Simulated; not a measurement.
# Fe2Cl2O4CdHg, a composed functional: a self-consistent calculation at fixed positions

Program: an electronic-structure code (development build), plane waves with its own PAW datasets. The cell is a stack of two films. It was generated, and needn't be a real material.

## Input

Lengths are in Å, energies in eV and positions fractional. Keys for the starting density, mixing and convergence are left out.

```yaml
crystal:
  lattice:
    - [7.290747, 0.006323, 0.048768]
    - [-0.411133, -3.678594, 0.011159]
    - [0.045355, -0.026244, 6.891119]
  atoms:
    - { symbol: Fe, position: [0.197672, 0.719113, 0.402689] }
    - { symbol: Fe, position: [0.018543, 0.234623, 0.123105] }
    - { symbol: Cl, position: [0.40908, 0.736884, 0.137037] }
    - { symbol: Cl, position: [0.802251, 0.278394, 0.399366] }
    - { symbol: O, position: [0.041316, 0.760555, 0.144051] }
    - { symbol: O, position: [0.180746, 0.239363, 0.414565] }
    - { symbol: Cd, position: [0.201562, 0.892463, 0.838021] }
    - { symbol: Hg, position: [0.71924, 0.377552, 0.825714] }
    - { symbol: O, position: [0.516771, 0.0588, 0.660585] }
    - { symbol: O, position: [0.108921, 0.389005, 0.631249] }
kpoints:
  mp_grid: { grid: [3, 5, 3], shift: [0.5, 0.5, 0.5] }
magnetization:
  spin_polarized: false
scf:
  occupations: { method: gaussian, width: 0.09 }
  lower_state_search: "off"
hamiltonian:
  pseudopotentials: { kind: paw }
  xc: { exchange: r2scan, correlation: pbe }
basis:
  ecutwfc: 500
```

## Result

- Free energy: -35494.7493 eV per cell, -3549.4749 eV per atom (its zero depends on the PAW datasets)
- Energy extrapolated to zero smearing: -35494.7340 eV per cell
- Valence electrons: 110
- k-points at the start of the run: 23
- Spin: not polarised

Electrons near each atom are the smooth valence density's integral over a sphere (radii in Å: Fe 1.40, Cl 1.28, O 0.95, Cd 1.40, Hg 1.40). The spheres may overlap, only waves up to 11 Å⁻¹ are summed, and the values aren't ionic charges.

| Atom | Electrons |
|---|---|
| Fe 1 | 16.09 |
| Fe 2 | 15.88 |
| Cl 3 | 6.21 |
| Cl 4 | 6.13 |
| O 5 | 5.69 |
| O 6 | 5.63 |
| Cd 7 | 18.49 |
| Hg 8 | 18.39 |
| O 9 | 5.41 |
| O 10 | 5.49 |

Long-wave Fourier components of the smooth valence density, as its integral over the cell times exp(-iG·r), in electrons:

| h k l | d, Å | Re | Im |
|---|---|---|---|
| 1 0 0 | 7.244 | 24.8 | -22.3 |
| 0 0 1 | 6.891 | 6.97 | 5.99 |
| 1 0 1 | 5.028 | -5.64 | -7.43 |
| 1 0 -1 | 4.958 | 14.3 | 22.5 |
| 0 1 0 | 3.678 | 0.63 | -5.64 |
| 2 0 0 | 3.622 | -17.7 | -29.4 |
| 0 0 2 | 3.445 | -10.9 | 13.8 |
| 1 -1 0 | 3.439 | -30.3 | -10.2 |
| 0 1 1 | 3.255 | 9.22 | 0.53 |
| 0 1 -1 | 3.235 | -0.32 | -4.96 |
| 2 0 1 | 3.225 | 19.3 | -16.8 |
| 2 0 -1 | 3.188 | -0.23 | 22.5 |
| 1 1 0 | 3.141 | 26.3 | -21.4 |
| 1 0 2 | 3.128 | 8.55 | -9.43 |

This state isn't known to be the ground state.
